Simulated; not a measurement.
# NiCa3O, a composed functional: a self-consistent calculation at fixed positions

Program: an electronic-structure code (development build), plane waves with its own PAW datasets. The cell is a known structure type with other elements put in, at an estimated volume. It was generated, and needn't be a real material.

## Input

Lengths are in Å, energies in eV and positions fractional. Keys for the starting density, mixing and convergence are left out.

```yaml
crystal:
  lattice:
    - [4.59921046, 0.0, 0.0]
    - [0.0, 4.59921046, 0.0]
    - [0.0, 0.0, 4.59921046]
  atoms:
    - { symbol: Ni, position: [0.5, 0.5, 0.5], spin: 2.0 }
    - { symbol: Ca, position: [0.5, 0.0, 0.0], spin: 0.0 }
    - { symbol: Ca, position: [0.0, 0.5, 0.0], spin: 0.0 }
    - { symbol: Ca, position: [0.0, 0.0, 0.5], spin: 0.0 }
    - { symbol: O, position: [0.0, 0.0, 0.0], spin: 0.0 }
kpoints:
  mp_grid: { grid: [4, 4, 4], shift: [0, 0, 0] }
magnetization:
  spin_polarized: true
scf:
  occupations: { method: fermi_dirac }
hamiltonian:
  pseudopotentials: { kind: paw }
  xc: { exchange: pbe, correlation: pbe, exx: { coeff: 0.219 } }
basis:
  ecutwfc: 420
```

## Result

- Free energy: -11861.0105 eV per cell, -2372.2021 eV per atom (its zero depends on the PAW datasets)
- Energy extrapolated to zero smearing: -11860.9982 eV per cell
- Valence electrons: 54
- k-points at the start of the run: 10
- Spin: collinear
- Total spin moment of the cell: about -0.5 μB

Electrons near each atom are the smooth valence density's integral over a sphere (radii in Å: Ni 1.38, Ca 1.40, O 0.95). The spheres may overlap, only waves up to 11 Å⁻¹ are summed, and the values aren't ionic charges. The spin moments are the program's own, from other spheres that don't overlap.

| Atom | Electrons | Spin moment, μB |
|---|---|---|
| Ni 1 | 17.18 | 0.74 |
| Ca 2 | 8.61 | -0.06 |
| Ca 3 | 8.61 | -0.06 |
| Ca 4 | 8.62 | -0.07 |
| O 5 | 5.78 | -0.01 |

Long-wave Fourier components of the smooth valence density, as its integral over the cell times exp(-iG·r), in electrons:

| h k l | d, Å | Re | Im |
|---|---|---|---|
| 0 0 1 | 4.599 | -3.12 | 0.00 |
| 0 1 0 | 4.599 | -3.12 | 0.00 |
| 1 0 0 | 4.599 | -3.12 | 0.00 |
| 0 1 1 | 3.252 | 12.9 | 0.00 |
| 0 1 -1 | 3.252 | 12.9 | 0.00 |
| 1 0 1 | 3.252 | 12.9 | 0.00 |
| 1 0 -1 | 3.252 | 12.9 | 0.00 |
| 1 1 0 | 3.252 | 12.9 | 0.00 |
| 1 -1 0 | 3.252 | 12.9 | 0.00 |
| 1 1 1 | 2.655 | -23.5 | 0.00 |
| 1 1 -1 | 2.655 | -23.5 | 0.00 |
| 1 -1 1 | 2.655 | -23.5 | 0.00 |
| 1 -1 -1 | 2.655 | -23.5 | 0.00 |
| 0 0 2 | 2.300 | 28.3 | 0.00 |

This state isn't known to be the ground state.
